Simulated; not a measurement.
# Rb2Br6W, r2SCAN +U: a self-consistent calculation at fixed positions

Program: an electronic-structure code (development build), plane waves with its own PAW datasets. The cell is strained, with displaced atoms. It was generated, and needn't be a real material.

## Input

Lengths are in Å, energies in eV and positions fractional. Keys for the starting density, mixing and convergence are left out.

```yaml
crystal:
  lattice:
    - [-0.253875, 5.188696, 5.385452]
    - [4.990509, -0.073127, 5.204705]
    - [4.983708, 5.001147, -0.066326]
  atoms:
    - { symbol: Rb, position: [0.26936, 0.25634, 0.256825] }
    - { symbol: Rb, position: [0.744298, 0.739782, 0.766802] }
    - { symbol: Br, position: [0.782373, 0.223021, 0.252827] }
    - { symbol: Br, position: [0.234907, 0.795968, 0.234466] }
    - { symbol: Br, position: [0.272253, 0.747575, 0.744782] }
    - { symbol: Br, position: [0.762217, 0.249331, 0.75468] }
    - { symbol: Br, position: [0.208618, 0.256628, 0.751785] }
    - { symbol: Br, position: [0.727485, 0.794767, 0.238326] }
    - { symbol: W, position: [0.996187, 0.989724, 0.011943] }
kpoints:
  mp_grid: { grid: [3, 3, 3], shift: [0.0, 0.0, 0.0] }
magnetization:
  spin_polarized: false
scf:
  occupations: { method: tetrahedron }
  lower_state_search: "off"
hamiltonian:
  pseudopotentials: { kind: paw }
  xc: r2scan
  hubbard:
    projectors: all-electron-ortho-atomic
    sites: [{ species: W, l: d, u_eff: 0.69 }]
basis:
  ecutwfc: 500
```

## Result

- Free energy: -33719.6718 eV per cell, -3746.6302 eV per atom (its zero depends on the PAW datasets)
- Valence electrons: 74
- k-points at the start of the run: 14
- Spin: not polarised

Electrons near each atom are the smooth valence density's integral over a sphere (radii in Å: Rb 1.40, Br 1.40, W 1.40). The spheres may overlap, only waves up to 11 Å⁻¹ are summed, and the values aren't ionic charges.

| Atom | Electrons |
|---|---|
| Rb 1 | 7.45 |
| Rb 2 | 7.45 |
| Br 3 | 6.23 |
| Br 4 | 6.22 |
| Br 5 | 6.13 |
| Br 6 | 6.16 |
| Br 7 | 6.17 |
| Br 8 | 6.17 |
| W 9 | 12.40 |

Eigenvalues of the Hubbard occupation matrices (for one spin):

- W 9 5d: 0.30 0.35 0.41 0.42 0.83

Long-wave Fourier components of the smooth valence density, as its integral over the cell times exp(-iG·r), in electrons:

| h k l | d, Å | Re | Im |
|---|---|---|---|
| 1 0 0 | 6.232 | 12.6 | 0.40 |
| 0 1 0 | 5.955 | 14.6 | 0.28 |
| 0 0 1 | 5.934 | 12.8 | -0.72 |
| 1 1 1 | 5.834 | 14.6 | 0.11 |
| 1 1 0 | 5.323 | 8.33 | -1.28 |
| 1 0 1 | 5.126 | 8.02 | 1.23 |
| 0 1 1 | 5.105 | 7.87 | -2.80 |
| 1 0 -1 | 3.773 | 11.5 | 1.12 |
| 2 1 1 | 3.730 | 11.4 | -4.50 |
| 1 -1 0 | 3.711 | 11.5 | 2.76 |
| 0 1 -1 | 3.656 | 11.4 | 5.59 |
| 1 2 1 | 3.602 | 10.9 | -1.53 |
| 1 1 2 | 3.530 | 10.6 | -0.61 |
| 2 1 0 | 3.264 | 8.35 | 0.34 |

This state isn't known to be the ground state.
